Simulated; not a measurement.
# Rh3Cr3As3, PBE: a self-consistent calculation at fixed positions

Program: an electronic-structure code (development build), plane waves with its own PAW datasets. The cell is strained, with displaced atoms. It was generated, and needn't be a real material.

## Input

Lengths are in Å, energies in eV and positions fractional. Keys for the starting density, mixing and convergence are left out.

```yaml
crystal:
  lattice:
    - [6.441174, -0.001279, 0.004738]
    - [-3.221694, 5.572731, -0.003216]
    - [0.002759, -0.00057, 3.750408]
  atoms:
    - { symbol: Rh, position: [0.2423, 0.96352, 0.942059] }
    - { symbol: Rh, position: [0.7854, 0.71832, 0.973378] }
    - { symbol: Rh, position: [0.984456, 0.292026, 0.964794] }
    - { symbol: Cr, position: [0.556695, 0.930669, 0.496975] }
    - { symbol: Cr, position: [0.366465, 0.362315, 0.444255] }
    - { symbol: Cr, position: [0.01131, 0.576283, 0.528549] }
    - { symbol: As, position: [0.988182, 0.021453, 0.528124] }
    - { symbol: As, position: [0.311059, 0.631336, 0.958167] }
    - { symbol: As, position: [0.700792, 0.367696, 0.050048] }
kpoints:
  mp_grid: { grid: [3, 3, 5], shift: [0.0, 0.5, 0.0] }
magnetization:
  spin_polarized: false
scf:
  occupations: { method: fermi_dirac }
  lower_state_search: "off"
hamiltonian:
  pseudopotentials: { kind: paw }
  xc: pbe
basis:
  ecutwfc: 420
```

## Result

- Free energy: -43906.8369 eV per cell, -4878.5374 eV per atom (its zero depends on the PAW datasets)
- Energy extrapolated to zero smearing: -43906.6146 eV per cell
- Valence electrons: 138
- k-points at the start of the run: 23
- Spin: not polarised

Electrons near each atom are the smooth valence density's integral over a sphere (radii in Å: Rh 1.40, Cr 1.40, As 1.40). The spheres may overlap, only waves up to 11 Å⁻¹ are summed, and the values aren't ionic charges.

| Atom | Electrons |
|---|---|
| Rh 1 | 16.44 |
| Rh 2 | 16.77 |
| Rh 3 | 17.04 |
| Cr 4 | 13.15 |
| Cr 5 | 13.27 |
| Cr 6 | 13.60 |
| As 7 | 14.64 |
| As 8 | 14.85 |
| As 9 | 15.15 |

Long-wave Fourier components of the smooth valence density, as its integral over the cell times exp(-iG·r), in electrons:

| h k l | d, Å | Re | Im |
|---|---|---|---|
| 1 -1 0 | 5.578 | -1.37 | -0.04 |
| 1 0 0 | 5.576 | 15.3 | -3.35 |
| 0 1 0 | 5.572 | -4.90 | 3.28 |
| 0 0 1 | 3.750 | 15.7 | 8.82 |
| 2 -1 0 | 3.221 | 9.34 | 2.74 |
| 1 -2 0 | 3.219 | 6.53 | 0.85 |
| 1 1 0 | 3.217 | 0.14 | -9.18 |
| 1 -1 1 | 3.114 | -10.9 | -11.5 |
| 1 0 1 | 3.114 | 7.44 | 13.7 |
| 0 1 -1 | 3.112 | -5.10 | -2.90 |
| 0 1 1 | 3.111 | -20.5 | 7.94 |
| 1 0 -1 | 3.110 | -2.58 | -4.07 |
| 1 -1 -1 | 3.110 | -5.95 | -6.52 |
| 2 -2 0 | 2.789 | 2.46 | -8.79 |

This state isn't known to be the ground state.
